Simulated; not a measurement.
# Ir4Cm2, LDA +U with spin-orbit coupling: a self-consistent calculation at fixed positions

Program: an electronic-structure code (development build), plane waves with its own PAW datasets. The cell matches entry 1524325 of the Crystallography Open Database, at 0.975 times its volume per atom.

## Input

Lengths are in Å, energies in eV and positions fractional. Keys for the starting density, mixing and convergence are left out.

```yaml
crystal:
  lattice:
    - [0.0, 3.748584, 3.748584]
    - [3.748584, 0.0, 3.748584]
    - [3.748584, 3.748584, 0.0]
  atoms:
    - { symbol: Ir, position: [0.625, 0.625, 0.625] }
    - { symbol: Ir, position: [0.125, 0.625, 0.625] }
    - { symbol: Ir, position: [0.625, 0.625, 0.125] }
    - { symbol: Ir, position: [0.625, 0.125, 0.625] }
    - { symbol: Cm, position: [0.0, 0.0, 0.0] }
    - { symbol: Cm, position: [0.25, 0.25, 0.25] }
kpoints:
  mp_grid: { grid: [4, 4, 4], shift: [0.0, 0.0, 0.0] }
magnetization:
  noncollinear: true
  spin_orbit: true
scf:
  occupations: { method: fermi_dirac, width: 0.04 }
hamiltonian:
  pseudopotentials: { kind: paw_fr }
  xc: lda
  hubbard:
    projectors: all-electron-ortho-atomic
    sites: [{ species: Ir, l: d, u: 5.75, j: 0.65 }]
    double_counting: amf
basis:
  ecutwfc: 420
```

## Result

- Free energy: -78555.2081 eV per cell, -13092.5347 eV per atom (its zero depends on the PAW datasets)
- Energy extrapolated to zero smearing: -78555.1750 eV per cell
- Valence electrons: 104
- k-points at the start of the run: 8
- Spin: spinor wavefunctions, with every site's spin moment under 0.01 μB

Electrons near each atom are the smooth valence density's integral over a sphere (radii in Å: Ir 1.40, Cm 1.40). The spheres may overlap, only waves up to 11 Å⁻¹ are summed, and the values aren't ionic charges.

| Atom | Electrons |
|---|---|
| Ir 1 | 16.18 |
| Ir 2 | 16.18 |
| Ir 3 | 16.18 |
| Ir 4 | 16.18 |
| Cm 5 | 15.53 |
| Cm 6 | 15.53 |

Eigenvalues of the Hubbard occupation matrices (spin and orbital together):

- Ir 1 5d: 0.68 0.68 0.70 0.70 0.74 0.74 0.86 0.86 0.89 0.89
- Ir 2 5d: 0.68 0.68 0.70 0.70 0.74 0.74 0.86 0.86 0.89 0.89
- Ir 3 5d: 0.68 0.68 0.70 0.70 0.74 0.74 0.86 0.86 0.89 0.89
- Ir 4 5d: 0.68 0.68 0.70 0.70 0.74 0.74 0.86 0.86 0.89 0.89

Long-wave Fourier components of the smooth valence density, as its integral over the cell times exp(-iG·r), in electrons:

| h k l | d, Å | Re | Im |
|---|---|---|---|
| 0 0 1 | 4.329 | -5.45 | 5.45 |
| 0 1 0 | 4.329 | -5.45 | 5.45 |
| 1 0 0 | 4.329 | -5.45 | 5.45 |
| 1 1 1 | 4.329 | -5.45 | -5.45 |
| 1 2 1 | 2.651 | 16.4 | 0.00 |
| 2 1 1 | 2.651 | 16.4 | 0.00 |
| 0 1 -1 | 2.651 | 16.4 | 0.00 |
| 1 0 -1 | 2.651 | 16.4 | 0.00 |
| 1 1 2 | 2.651 | 16.4 | 0.00 |
| 1 -1 0 | 2.651 | 16.4 | 0.00 |
| 0 1 2 | 2.260 | 16.5 | 16.5 |
| 0 2 1 | 2.260 | 16.5 | 16.5 |
| 1 0 2 | 2.260 | 16.5 | 16.5 |
| 1 1 -1 | 2.260 | 16.5 | -16.5 |

A later search on this cell and these settings reached a state 609 meV per atom lower, so the state above isn't the ground state. An open f shell has many self-consistent states, and a run often ends in a higher one.
